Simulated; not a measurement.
# MnPtGe, a composed functional: a self-consistent calculation at fixed positions

Program: an electronic-structure code (development build), plane waves with its own PAW datasets. The cell is a known structure type with other elements put in, then strained and with its atoms displaced. It was generated, and needn't be a real material.

## Input

Lengths are in Å, energies in eV and positions fractional. Keys for the starting density, mixing and convergence are left out.

```yaml
crystal:
  lattice:
    - [0.018048, 2.817463, 2.759741]
    - [2.947068, -0.029529, 2.807318]
    - [2.89554, 2.813513, 0.021999]
  atoms:
    - { symbol: Mn, position: [0.35737, 0.170019, 0.312693] }
    - { symbol: Pt, position: [0.518307, 0.477523, 0.495135] }
    - { symbol: Ge, position: [0.981035, 0.051092, 0.028995] }
kpoints:
  mp_grid: { grid: [6, 5, 6], shift: [0.5, 0.0, 0.5] }
magnetization:
  spin_polarized: false
scf:
  occupations: { method: fermi_dirac }
  lower_state_search: "off"
hamiltonian:
  pseudopotentials: { kind: paw }
  xc: { exchange: r2scan, correlation: pbesol }
basis:
  ecutwfc: 500
```

## Result

- Free energy: -20764.2029 eV per cell, -6921.4010 eV per atom (its zero depends on the PAW datasets)
- Energy extrapolated to zero smearing: -20764.1459 eV per cell
- Valence electrons: 47
- k-points at the start of the run: 90
- Spin: not polarised

Electrons near each atom are the smooth valence density's integral over a sphere (radii in Å: Mn 1.40, Pt 1.40, Ge 1.40). The spheres may overlap, only waves up to 11 Å⁻¹ are summed, and the values aren't ionic charges.

| Atom | Electrons |
|---|---|
| Mn 1 | 15.66 |
| Pt 2 | 17.34 |
| Ge 3 | 13.49 |

Long-wave Fourier components of the smooth valence density, as its integral over the cell times exp(-iG·r), in electrons:

| h k l | d, Å | Re | Im |
|---|---|---|---|
| 0 1 0 | 3.325 | 3.38 | -14.6 |
| 1 1 1 | 3.279 | 3.64 | 4.81 |
| 1 0 0 | 3.251 | -8.44 | -5.94 |
| 0 0 1 | 3.246 | -5.91 | -12.3 |
| 0 1 1 | 2.912 | 8.48 | -3.91 |
| 1 0 1 | 2.830 | 14.8 | 7.47 |
| 1 1 0 | 2.772 | 9.29 | 0.17 |
| 1 -1 0 | 2.041 | 16.0 | -5.53 |
| 1 2 1 | 2.033 | 19.8 | -4.01 |
| 1 1 2 | 2.018 | 17.0 | -9.57 |
| 0 1 -1 | 1.989 | 18.2 | 5.51 |
| 1 0 -1 | 1.984 | 20.1 | -0.82 |
| 2 1 1 | 1.972 | 15.5 | -9.13 |
| 0 2 1 | 1.762 | -4.01 | -1.13 |

This state isn't known to be the ground state.
